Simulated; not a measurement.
# Cu4EuPb2, RPBE: a self-consistent calculation at fixed positions

Program: an electronic-structure code (development build), plane waves with its own PAW datasets. The cell is a known structure type with other elements put in, at an estimated volume. It was generated, and needn't be a real material.

## Input

Lengths are in Å, energies in eV and positions fractional. Keys for the starting density, mixing and convergence are left out.

```yaml
crystal:
  lattice:
    - [4.38516, 0.0, 0.0]
    - [-2.19258, 3.797666, 0.0]
    - [-2.19258, 1.265889, 8.091003]
  atoms:
    - { symbol: Cu, position: [0.4378, 0.5622, 0.3134] }
    - { symbol: Cu, position: [0.5622, 0.4378, 0.6866] }
    - { symbol: Cu, position: [0.1435, 0.8565, 0.4305] }
    - { symbol: Cu, position: [0.8565, 0.1435, 0.5695] }
    - { symbol: Eu, position: [0.0, 0.0, 0.0] }
    - { symbol: Pb, position: [0.2493, 0.7507, 0.7479] }
    - { symbol: Pb, position: [0.7507, 0.2493, 0.2521] }
kpoints:
  mp_grid: { grid: [5, 5, 3], shift: [0.0, 0.0, 0.0] }
magnetization:
  spin_polarized: false
scf:
  occupations: { method: fermi_dirac, width: 0.1372 }
  lower_state_search: "off"
hamiltonian:
  pseudopotentials: { kind: paw }
  xc: rpbe
basis:
  ecutwfc: 420
```

## Result

- Free energy: -59135.2769 eV per cell, -8447.8967 eV per atom (its zero depends on the PAW datasets)
- Energy extrapolated to zero smearing: -59134.5985 eV per cell
- Valence electrons: 121
- k-points at the start of the run: 24
- Spin: not polarised

Electrons near each atom are the smooth valence density's integral over a sphere (radii in Å: Cu 1.40, Eu 1.40, Pb 1.40). The spheres may overlap, only waves up to 11 Å⁻¹ are summed, and the values aren't ionic charges.

| Atom | Electrons |
|---|---|
| Cu 1 | 18.62 |
| Cu 2 | 18.62 |
| Cu 3 | 18.52 |
| Cu 4 | 18.52 |
| Eu 5 | 14.73 |
| Pb 6 | 12.33 |
| Pb 7 | 12.33 |

Long-wave Fourier components of the smooth valence density, as its integral over the cell times exp(-iG·r), in electrons:

| h k l | d, Å | Re | Im |
|---|---|---|---|
| 0 0 1 | 8.091 | -32.1 | 0.00 |
| 0 0 2 | 4.045 | -9.23 | 0.00 |
| 1 0 0 | 3.752 | 1.79 | 0.00 |
| 1 -1 -1 | 3.752 | 1.79 | 0.00 |
| 0 1 0 | 3.752 | 1.79 | 0.00 |
| 1 0 -1 | 3.624 | 8.33 | 0.00 |
| 1 -1 0 | 3.624 | 8.33 | 0.00 |
| 0 1 1 | 3.624 | 8.33 | 0.00 |
| 1 0 1 | 3.219 | -0.37 | 0.00 |
| 1 -1 -2 | 3.219 | -0.38 | 0.00 |
| 0 1 -1 | 3.219 | -0.37 | 0.00 |
| 1 0 -2 | 2.991 | 14.9 | 0.00 |
| 1 -1 1 | 2.991 | 14.9 | 0.00 |
| 0 1 2 | 2.991 | 14.9 | 0.00 |

This state isn't known to be the ground state.
